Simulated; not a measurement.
# Rb, PBE: a self-consistent calculation at fixed positions

Program: an electronic-structure code (development build), plane waves with its own PAW datasets. The system is an isolated atom, molecule or cluster in a periodic box.

## Input

Lengths are in Å, energies in eV and positions fractional. Keys for the starting density, mixing and convergence are left out.

```yaml
crystal:
  lattice:
    - [6.631561, 0.0, 0.0]
    - [0.0, 5.55791, 0.0]
    - [0.0, 0.0, 5.384749]
  atoms:
    - { symbol: Rb, position: [0.957048, 0.129479, 0.904117] }
kpoints:
  mp_grid: { grid: [1, 1, 1], shift: [0.0, 0.0, 0.0] }
magnetization:
  spin_polarized: false
scf:
  occupations: { method: fermi_dirac }
  lower_state_search: "off"
hamiltonian:
  pseudopotentials: { kind: paw }
  xc: pbe
basis:
  ecutwfc: 420
```

## Result

- Free energy: -3267.8212 eV per cell, -3267.8212 eV per atom (its zero depends on the PAW datasets)
- Energy extrapolated to zero smearing: -3267.7519 eV per cell
- Valence electrons: 9
- k-points at the start of the run: 1
- Spin: not polarised

Electrons near each atom are the smooth valence density's integral over a sphere (radii in Å: Rb 1.40). The spheres may overlap, only waves up to 11 Å⁻¹ are summed, and the values aren't ionic charges.

| Atom | Electrons |
|---|---|
| Rb 1 | 7.42 |

Long-wave Fourier components of the smooth valence density, as its integral over the cell times exp(-iG·r), in electrons:

| h k l | d, Å | Re | Im |
|---|---|---|---|
| 1 0 0 | 6.632 | 6.94 | 1.92 |
| 0 1 0 | 5.558 | 4.57 | -4.84 |
| 0 0 1 | 5.385 | 5.40 | 3.71 |
| 1 1 0 | 4.260 | 4.96 | -3.00 |
| 1 -1 0 | 4.260 | 2.71 | 5.12 |
| 1 0 1 | 4.180 | 3.68 | 4.38 |
| 1 0 -1 | 4.180 | 5.40 | -1.87 |
| 0 1 1 | 3.867 | 5.28 | -1.13 |
| 0 1 -1 | 3.867 | 0.83 | -5.33 |
| 1 1 1 | 3.341 | 4.73 | 0.28 |
| 1 1 -1 | 3.341 | 1.95 | -4.32 |
| 1 -1 1 | 3.341 | -0.55 | 4.71 |
| 1 -1 -1 | 3.341 | 4.20 | 2.19 |
| 2 0 0 | 3.316 | 4.06 | 2.43 |

This state isn't known to be the ground state.
